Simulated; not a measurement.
# Ni2Bi4, PBE with spin-orbit coupling: a self-consistent calculation at fixed positions

Program: an electronic-structure code (development build), plane waves with its own PAW datasets. The cell is strained, with displaced atoms. It was generated, and needn't be a real material.

## Input

Lengths are in Å, energies in eV and positions fractional. Keys for the starting density, mixing and convergence are left out.

```yaml
crystal:
  lattice:
    - [-0.007099, 3.993253, -0.008802]
    - [6.278062, -2.007875, -0.059112]
    - [1.083267, 0.009941, -5.385992]
  atoms:
    - { symbol: Ni, position: [0.242848, 0.443822, 0.653088], spin: 2, spin_axis: [0.19718, 0.00181, -0.98037] }
    - { symbol: Ni, position: [0.677166, 0.517549, 0.351157], spin: 2, spin_axis: [0.19718, 0.00181, -0.98037] }
    - { symbol: Bi, position: [0.418356, 0.837516, 0.323137] }
    - { symbol: Bi, position: [0.588209, 0.212982, 0.714377] }
    - { symbol: Bi, position: [0.127362, 0.291109, 0.188002] }
    - { symbol: Bi, position: [0.887741, 0.756642, 0.793221] }
kpoints:
  mp_grid: { grid: [5, 3, 4], shift: [0.0, 0.5, 0.0] }
magnetization:
  noncollinear: true
  spin_orbit: true
scf:
  occupations: { method: fermi_dirac }
hamiltonian:
  pseudopotentials: { kind: paw_fr }
  xc: pbe
basis:
  ecutwfc: 420
```

## Result

- Free energy: -61432.2112 eV per cell, -10238.7019 eV per atom (its zero depends on the PAW datasets)
- Energy extrapolated to zero smearing: -61432.1564 eV per cell
- Valence electrons: 96
- k-points at the start of the run: 60
- Spin: spinor wavefunctions, with every site's spin moment under 0.01 μB

Electrons near each atom are the smooth valence density's integral over a sphere (radii in Å: Ni 1.38, Bi 1.40). The spheres may overlap, only waves up to 11 Å⁻¹ are summed, and the values aren't ionic charges.

| Atom | Electrons |
|---|---|
| Ni 1 | 17.96 |
| Ni 2 | 17.86 |
| Bi 3 | 12.94 |
| Bi 4 | 13.13 |
| Bi 5 | 12.90 |
| Bi 6 | 12.83 |

Long-wave Fourier components of the smooth valence density, as its integral over the cell times exp(-iG·r), in electrons:

| h k l | d, Å | Re | Im |
|---|---|---|---|
| 0 1 0 | 6.139 | -25.5 | -5.07 |
| 0 0 1 | 5.375 | -19.3 | 1.65 |
| 0 1 1 | 4.536 | 18.0 | 0.06 |
| 1 -1 0 | 3.802 | 8.86 | 0.73 |
| 1 0 0 | 3.792 | -8.58 | -1.88 |
| 0 1 -1 | 3.683 | 9.03 | -1.28 |
| 1 0 1 | 3.203 | 14.9 | 6.44 |
| 1 -1 -1 | 3.196 | -0.77 | 0.28 |
| 0 2 0 | 3.069 | -2.03 | 14.2 |
| 1 -1 1 | 3.020 | 1.45 | -0.42 |
| 1 0 -1 | 3.004 | 8.19 | -5.13 |
| 0 2 1 | 2.941 | -12.3 | -11.0 |
| 1 -2 0 | 2.864 | -25.5 | -2.24 |
| 1 1 0 | 2.852 | -9.57 | 1.61 |

This state isn't known to be the ground state.
